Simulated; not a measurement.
# Pd6Br2Ge2, r2SCAN: a self-consistent calculation at fixed positions

Program: an electronic-structure code (development build), plane waves with its own PAW datasets. The cell is a known structure type with other elements put in, at an estimated volume. It was generated, and needn't be a real material.

## Input

Lengths are in Å, energies in eV and positions fractional. Keys for the starting density, mixing and convergence are left out.

```yaml
crystal:
  lattice:
    - [6.04236649, 0.0, 0.0]
    - [-3.02118325, 5.2328459, 0.0]
    - [-3.02118325, 1.7442823, 6.04736242]
  atoms:
    - { symbol: Pd, position: [0.9112, 0.7188, 0.7446] }
    - { symbol: Pd, position: [0.2812, 0.4478, 0.7446] }
    - { symbol: Pd, position: [0.5522, 0.0888, 0.7446] }
    - { symbol: Pd, position: [0.0888, 0.2812, 0.2554] }
    - { symbol: Pd, position: [0.7188, 0.5522, 0.2554] }
    - { symbol: Pd, position: [0.4478, 0.9112, 0.2554] }
    - { symbol: Br, position: [0.3302, 0.6698, 0.9906] }
    - { symbol: Br, position: [0.6698, 0.3302, 0.0094] }
    - { symbol: Ge, position: [0.059, 0.941, 0.177] }
    - { symbol: Ge, position: [0.941, 0.059, 0.823] }
kpoints:
  mp_grid: { grid: [4, 4, 3], shift: [0.5, 0.5, 0.0] }
magnetization:
  spin_polarized: false
scf:
  occupations: { method: cold, width: 0.0555 }
  lower_state_search: "off"
hamiltonian:
  pseudopotentials: { kind: paw }
  xc: r2scan
basis:
  ecutwfc: 500
```

## Result

- Free energy: -56100.4288 eV per cell, -5610.0429 eV per atom (its zero depends on the PAW datasets)
- Energy extrapolated to zero smearing: -56100.4293 eV per cell
- Valence electrons: 150
- k-points at the start of the run: 24
- Spin: not polarised

Electrons near each atom are the smooth valence density's integral over a sphere (radii in Å: Pd 1.40, Br 1.40, Ge 1.40). The spheres may overlap, only waves up to 11 Å⁻¹ are summed, and the values aren't ionic charges.

| Atom | Electrons |
|---|---|
| Pd 1 | 17.38 |
| Pd 2 | 17.38 |
| Pd 3 | 17.38 |
| Pd 4 | 17.38 |
| Pd 5 | 17.38 |
| Pd 6 | 17.38 |
| Br 7 | 6.58 |
| Br 8 | 6.58 |
| Ge 9 | 13.79 |
| Ge 10 | 13.79 |

Long-wave Fourier components of the smooth valence density, as its integral over the cell times exp(-iG·r), in electrons:

| h k l | d, Å | Re | Im |
|---|---|---|---|
| 0 0 1 | 6.047 | 18.8 | 0.00 |
| 0 1 0 | 5.028 | 8.66 | 0.00 |
| 1 0 0 | 5.028 | 8.66 | 0.00 |
| 1 -1 -1 | 5.028 | 8.67 | 0.00 |
| 0 1 1 | 4.533 | 8.73 | 0.00 |
| 1 0 -1 | 4.533 | 8.73 | 0.00 |
| 1 -1 0 | 4.533 | 8.72 | 0.00 |
| 0 1 -1 | 3.427 | 2.36 | 0.00 |
| 1 0 1 | 3.427 | 2.36 | 0.00 |
| 1 -1 -2 | 3.427 | 2.36 | 0.00 |
| 0 0 2 | 3.024 | -76.4 | 0.00 |
| 1 1 0 | 3.021 | -9.02 | 0.00 |
| 1 -2 -1 | 3.021 | -9.02 | 0.00 |
| 2 -1 -1 | 3.021 | -9.03 | 0.00 |

This state isn't known to be the ground state.
